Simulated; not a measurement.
# CH3Cl, r2SCAN: a self-consistent calculation at fixed positions

Program: an electronic-structure code (development build), plane waves with its own PAW datasets. The system is an isolated atom, molecule or cluster in a periodic box.

## Input

Lengths are in Å, energies in eV and positions fractional. Keys for the starting density, mixing and convergence are left out.

```yaml
crystal:
  lattice:
    - [11.273649, 0.0, 0.0]
    - [0.0, 11.768016, 0.0]
    - [0.0, 0.0, 11.424642]
  atoms:
    - { symbol: C, position: [0.494665293, 0.51277876, 0.479034942] }
    - { symbol: H, position: [0.572968356, 0.534450048, 0.421387809] }
    - { symbol: Cl, position: [0.550694966, 0.409092304, 0.578612191] }
    - { symbol: H, position: [0.427031644, 0.485836379, 0.423581345] }
    - { symbol: H, position: [0.473096251, 0.590907696, 0.52530025] }
kpoints:
  mp_grid: { grid: [1, 1, 1], shift: [0.0, 0.0, 0.0] }
magnetization:
  spin_polarized: false
scf:
  occupations: { method: fermi_dirac, width: 0.0444 }
  lower_state_search: "off"
hamiltonian:
  pseudopotentials: { kind: paw }
  xc: r2scan
basis:
  ecutwfc: 500
```

## Result

- Free energy: -1384.1406 eV per cell, -276.8281 eV per atom (its zero depends on the PAW datasets)
- Energy extrapolated to zero smearing: -1384.1406 eV per cell
- Valence electrons: 14
- k-points at the start of the run: 1
- Spin: not polarised

Electrons near each atom are the smooth valence density's integral over a sphere (radii in Å: C 1.06, H 0.66, Cl 1.28). The spheres may overlap, only waves up to 11 Å⁻¹ are summed, and the values aren't ionic charges.

| Atom | Electrons |
|---|---|
| C 1 | 4.49 |
| H 2 | 0.84 |
| Cl 3 | 6.34 |
| H 4 | 0.94 |
| H 5 | 0.88 |

Long-wave Fourier components of the smooth valence density, as its integral over the cell times exp(-iG·r), in electrons:

| h k l | d, Å | Re | Im |
|---|---|---|---|
| 0 1 0 | 11.768 | -12.2 | -2.78 |
| 0 0 1 | 11.425 | -12.3 | 2.02 |
| 1 0 0 | 11.274 | -12.8 | 1.85 |
| 0 1 1 | 8.197 | 12.4 | 0.81 |
| 0 1 -1 | 8.197 | 9.10 | 3.65 |
| 1 1 0 | 8.141 | 12.2 | 1.00 |
| 1 -1 0 | 8.141 | 10.1 | -3.92 |
| 1 0 1 | 8.024 | 10.4 | -3.33 |
| 1 0 -1 | 8.024 | 12.3 | 0.29 |
| 1 1 1 | 6.630 | -11.6 | 1.02 |
| 1 1 -1 | 6.630 | -10.1 | -2.58 |
| 1 -1 1 | 6.630 | -6.74 | 3.90 |
| 1 -1 -1 | 6.630 | -11.3 | 2.42 |
| 0 2 0 | 5.884 | 7.84 | 3.84 |

This state isn't known to be the ground state.
